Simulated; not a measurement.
# PdCoO2, PBE: a self-consistent calculation at fixed positions

Program: an electronic-structure code (development build), plane waves with its own PAW datasets. The cell matches entry 4515175 of the Crystallography Open Database, at 1.048 times its volume per atom.

## Input

Lengths are in Å, energies in eV and positions fractional. Keys for the starting density, mixing and convergence are left out.

```yaml
crystal:
  lattice:
    - [1.44514703, 0.83435526, 6.05488667]
    - [-1.44514703, 0.83435526, 6.05488667]
    - [0.0, -1.66871051, 6.05488667]
  atoms:
    - { symbol: Pd, position: [0.0, 0.0, 0.0] }
    - { symbol: Co, position: [0.5, 0.5, 0.5] }
    - { symbol: O, position: [0.11215, 0.11215, 0.11215] }
    - { symbol: O, position: [0.88785, 0.88785, 0.88785] }
kpoints:
  mp_grid: { grid: [7, 7, 7], shift: [0.5, 0.5, 0.5] }
magnetization:
  spin_polarized: false
scf:
  occupations: { method: fermi_dirac }
  lower_state_search: "off"
hamiltonian:
  pseudopotentials: { kind: paw }
  xc: pbe
basis:
  ecutwfc: 420
```

## Result

- Free energy: -13232.2642 eV per cell, -3308.0660 eV per atom (its zero depends on the PAW datasets)
- Energy extrapolated to zero smearing: -13232.2367 eV per cell
- Valence electrons: 47
- k-points at the start of the run: 44
- Spin: not polarised

Electrons near each atom are the smooth valence density's integral over a sphere (radii in Å: Pd 1.40, Co 1.39, O 0.95). The spheres may overlap, only waves up to 11 Å⁻¹ are summed, and the values aren't ionic charges.

| Atom | Electrons |
|---|---|
| Pd 1 | 17.28 |
| Co 2 | 17.61 |
| O 3 | 5.67 |
| O 4 | 5.67 |

Long-wave Fourier components of the smooth valence density, as its integral over the cell times exp(-iG·r), in electrons:

| h k l | d, Å | Re | Im |
|---|---|---|---|
| 1 1 1 | 6.055 | -5.29 | 0.00 |
| 2 2 2 | 3.027 | 20.2 | 0.00 |
| 0 1 0 | 2.480 | 4.23 | 0.00 |
| 1 0 0 | 2.480 | 4.23 | 0.00 |
| 0 0 1 | 2.480 | 4.23 | 0.00 |
| 1 1 0 | 2.413 | 21.6 | 0.00 |
| 0 1 1 | 2.413 | 21.6 | 0.00 |
| 1 0 1 | 2.413 | 21.6 | 0.00 |
| 1 2 1 | 2.192 | 12.4 | 0.00 |
| 2 1 1 | 2.192 | 12.4 | 0.00 |
| 1 1 2 | 2.192 | 12.4 | 0.00 |
| 2 2 1 | 2.061 | -7.79 | 0.00 |
| 1 2 2 | 2.061 | -7.79 | 0.00 |
| 2 1 2 | 2.061 | -7.79 | 0.00 |

This state isn't known to be the ground state.
